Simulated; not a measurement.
# Bi8, r2SCAN: a self-consistent calculation at fixed positions

Program: an electronic-structure code (development build), plane waves with its own PAW datasets. The cell is a slab in vacuum. It was generated, and needn't be a real material.

## Input

Lengths are in Å, energies in eV and positions fractional. Keys for the starting density, mixing and convergence are left out.

```yaml
crystal:
  lattice:
    - [5.008556, 0.0, 0.0]
    - [-0.007423, -4.779034, 0.0]
    - [0.0, 0.0, 25.02284475]
  atoms:
    - { symbol: Bi, position: [0.977314, 0.448854, 0.45806125] }
    - { symbol: Bi, position: [0.960842, 0.369532, 0.66031041] }
    - { symbol: Bi, position: [0.518698, 0.602519, 0.3396896] }
    - { symbol: Bi, position: [0.511549, 0.610676, 0.5401259] }
    - { symbol: Bi, position: [0.955591, 0.010279, 0.35063051] }
    - { symbol: Bi, position: [0.002007, 0.927551, 0.5505114] }
    - { symbol: Bi, position: [0.509452, 0.993225, 0.43949378] }
    - { symbol: Bi, position: [0.437028, 0.988977, 0.6278171] }
kpoints:
  mp_grid: { grid: [4, 4, 1], shift: [0.0, 0.5, 0.0] }
magnetization:
  spin_polarized: false
scf:
  occupations: { method: cold, width: 0.1629 }
  lower_state_search: "off"
hamiltonian:
  pseudopotentials: { kind: paw }
  xc: r2scan
efield:
  axis: 3
  dipole_correction: true
basis:
  ecutwfc: 500
```

## Result

- Free energy: -99284.2868 eV per cell, -12410.5358 eV per atom (its zero depends on the PAW datasets)
- Energy extrapolated to zero smearing: -99284.2898 eV per cell
- Valence electrons: 120
- k-points at the start of the run: 8
- Spin: not polarised

Electrons near each atom are the smooth valence density's integral over a sphere (radii in Å: Bi 1.40). The spheres may overlap, only waves up to 11 Å⁻¹ are summed, and the values aren't ionic charges.

| Atom | Electrons |
|---|---|
| Bi 1 | 12.79 |
| Bi 2 | 12.73 |
| Bi 3 | 12.78 |
| Bi 4 | 12.93 |
| Bi 5 | 12.79 |
| Bi 6 | 12.92 |
| Bi 7 | 12.82 |
| Bi 8 | 12.87 |

Long-wave Fourier components of the smooth valence density, as its integral over the cell times exp(-iG·r), in electrons:

| h k l | d, Å | Re | Im |
|---|---|---|---|
| 0 0 1 | 25.023 | -91.4 | -2.33 |
| 0 0 2 | 12.511 | 29.7 | 1.01 |
| 0 0 3 | 8.341 | 17.0 | 3.11 |
| 0 0 4 | 6.256 | -21.6 | -5.53 |
| 1 0 0 | 5.008 | 0.17 | 5.93 |
| 0 0 5 | 5.005 | -2.16 | 3.15 |
| 1 0 1 | 4.911 | 5.82 | 0.67 |
| 1 0 -1 | 4.911 | -4.26 | -8.43 |
| 0 1 0 | 4.779 | 7.84 | 7.68 |
| 0 1 1 | 4.694 | 0.59 | -8.21 |
| 0 1 -1 | 4.694 | -14.2 | -7.69 |
| 1 0 2 | 4.650 | -8.91 | -2.71 |
| 1 0 -2 | 4.650 | 4.88 | 2.61 |
| 0 1 2 | 4.464 | -1.35 | 6.97 |

This state isn't known to be the ground state.
